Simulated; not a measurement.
# Se4Th4, a composed functional: a self-consistent calculation at fixed positions

Program: an electronic-structure code (development build), plane waves with its own PAW datasets. The cell is strained, with displaced atoms. It was generated, and needn't be a real material.

## Input

Lengths are in Å, energies in eV and positions fractional. Keys for the starting density, mixing and convergence are left out.

```yaml
crystal:
  lattice:
    - [-5.942613, 0.059001, -0.027505]
    - [0.027505, 0.003551, 5.972782]
    - [2.926058, 5.927764, 3.003694]
  atoms:
    - { symbol: Se, position: [0.767742, 0.234673, 0.513849] }
    - { symbol: Se, position: [0.267486, 0.747499, 0.506881] }
    - { symbol: Se, position: [0.01226, 0.465589, 0.011494] }
    - { symbol: Se, position: [0.504869, 0.003122, 0.009229] }
    - { symbol: Th, position: [0.966683, 0.996179, 0.998318] }
    - { symbol: Th, position: [0.491344, 0.494726, 0.99158] }
    - { symbol: Th, position: [0.740996, 0.72685, 0.501765] }
    - { symbol: Th, position: [0.224785, 0.268276, 0.485269] }
kpoints:
  mp_grid: { grid: [4, 4, 3], shift: [0.0, 0.0, 0.5] }
magnetization:
  spin_polarized: false
scf:
  occupations: { method: gaussian, width: 0.0163 }
  lower_state_search: "off"
hamiltonian:
  pseudopotentials: { kind: paw }
  xc: { exchange: rpw86, correlation: pbe }
basis:
  ecutwfc: 420
```

## Result

- Free energy: -75342.8336 eV per cell, -9417.8542 eV per atom (its zero depends on the PAW datasets)
- Energy extrapolated to zero smearing: -75342.8329 eV per cell
- Valence electrons: 112
- k-points at the start of the run: 26
- Spin: not polarised

Electrons near each atom are the smooth valence density's integral over a sphere (radii in Å: Se 1.40, Th 1.40). The spheres may overlap, only waves up to 11 Å⁻¹ are summed, and the values aren't ionic charges.

| Atom | Electrons |
|---|---|
| Se 1 | 15.36 |
| Se 2 | 15.36 |
| Se 3 | 15.37 |
| Se 4 | 15.35 |
| Th 5 | 8.63 |
| Th 6 | 8.60 |
| Th 7 | 8.61 |
| Th 8 | 8.62 |

Long-wave Fourier components of the smooth valence density, as the integral over the cell of the density times exp(-iG·r), in electrons:

| h k l | d, Å | Re | Im |
|---|---|---|---|
| 0 0 1 | 5.955 | 0.03 | -0.16 |
| 1 0 0 | 5.359 | 0.66 | 0.72 |
| 0 1 1 | 5.342 | 0.92 | -3.43 |
| 0 1 0 | 5.336 | -0.70 | -3.31 |
| 1 0 -1 | 5.275 | 0.44 | 1.14 |
| 1 -1 -1 | 4.232 | 0.22 | -0.13 |
| 1 1 0 | 4.193 | 0.02 | -2.09 |
| 1 -1 0 | 3.471 | -27.1 | 9.54 |
| 1 1 1 | 3.453 | -27.8 | 6.92 |
| 1 -1 -2 | 3.428 | -27.7 | 1.90 |
| 1 1 -1 | 3.404 | -27.8 | -0.79 |
| 1 0 1 | 3.332 | -1.65 | -0.25 |
| 0 1 2 | 3.308 | -0.32 | -2.91 |
| 0 1 -1 | 3.304 | 0.72 | -2.96 |

This state isn't known to be the ground state.
